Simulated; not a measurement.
# EuMo6S8, PBE: a self-consistent calculation at fixed positions

Program: an electronic-structure code (development build), plane waves with its own PAW datasets. The cell is a slab in vacuum. It was generated, and needn't be a real material.

## Input

Lengths are in Å, energies in eV and positions fractional. Keys for the starting density, mixing and convergence are left out.

```yaml
crystal:
  lattice:
    - [6.620597, 0.0, 0.0]
    - [0.079991, 6.685254, 0.0]
    - [0.0, 0.0, 14.262957]
  atoms:
    - { symbol: Eu, position: [0.007863, 0.007325, 0.083498] }
    - { symbol: Mo, position: [0.441274, 0.219477, 0.347818] }
    - { symbol: Mo, position: [0.571509, 0.408637, 0.1886] }
    - { symbol: Mo, position: [0.247014, 0.542161, 0.28295] }
    - { symbol: Mo, position: [0.603507, 0.75275, 0.290502] }
    - { symbol: Mo, position: [0.462447, 0.562951, 0.447697] }
    - { symbol: Mo, position: [0.787756, 0.420168, 0.359452] }
    - { symbol: S, position: [0.756224, 0.111805, 0.263067] }
    - { symbol: S, position: [0.387475, 0.740155, 0.143234] }
    - { symbol: S, position: [0.146071, 0.371253, 0.435352] }
    - { symbol: S, position: [0.270993, 0.864524, 0.375736] }
    - { symbol: S, position: [0.617568, 0.258373, 0.02681] }
    - { symbol: S, position: [0.888598, 0.6127, 0.202805] }
    - { symbol: S, position: [0.254457, 0.230202, 0.19976] }
    - { symbol: S, position: [0.775113, 0.741247, 0.441433] }
kpoints:
  mp_grid: { grid: [3, 3, 1], shift: [0.5, 0.5, 0.0] }
magnetization:
  spin_polarized: false
scf:
  occupations: { method: fermi_dirac }
  lower_state_search: "off"
hamiltonian:
  pseudopotentials: { kind: paw }
  xc: pbe
basis:
  ecutwfc: 420
```

## Result

- Free energy: -45719.8762 eV per cell, -3047.9917 eV per atom (its zero depends on the PAW datasets)
- Energy extrapolated to zero smearing: -45719.2472 eV per cell
- Valence electrons: 149
- k-points at the start of the run: 5
- Spin: not polarised

Electrons near each atom are the smooth valence density's integral over a sphere (radii in Å: Eu 1.40, Mo 1.40, S 1.32). The spheres may overlap, only waves up to 11 Å⁻¹ are summed, and the values aren't ionic charges.

| Atom | Electrons |
|---|---|
| Eu 1 | 14.62 |
| Mo 2 | 12.76 |
| Mo 3 | 12.74 |
| Mo 4 | 12.81 |
| Mo 5 | 12.79 |
| Mo 6 | 12.74 |
| Mo 7 | 12.73 |
| S 8 | 5.43 |
| S 9 | 5.30 |
| S 10 | 5.40 |
| S 11 | 5.32 |
| S 12 | 5.12 |
| S 13 | 5.41 |
| S 14 | 5.52 |
| S 15 | 5.43 |

Long-wave Fourier components of the smooth valence density, as its integral over the cell times exp(-iG·r), in electrons:

| h k l | d, Å | Re | Im |
|---|---|---|---|
| 0 0 1 | 14.263 | -18.7 | -104 |
| 0 0 2 | 7.131 | -22.9 | 21.5 |
| 0 1 0 | 6.685 | -27.4 | -5.02 |
| 1 0 0 | 6.620 | -27.0 | 3.89 |
| 0 1 1 | 6.053 | 22.7 | 14.7 |
| 0 1 -1 | 6.053 | 28.6 | -28.5 |
| 1 0 1 | 6.005 | 19.9 | 23.9 |
| 1 0 -1 | 6.005 | 15.4 | -18.6 |
| 0 1 2 | 4.877 | 12.2 | -20.5 |
| 0 1 -2 | 4.877 | 12.5 | 19.6 |
| 1 0 2 | 4.852 | 11.7 | -19.0 |
| 1 0 -2 | 4.852 | 13.3 | 17.1 |
| 0 0 3 | 4.754 | 11.4 | -14.8 |
| 1 1 0 | 4.732 | 21.9 | -0.46 |

This state isn't known to be the ground state.
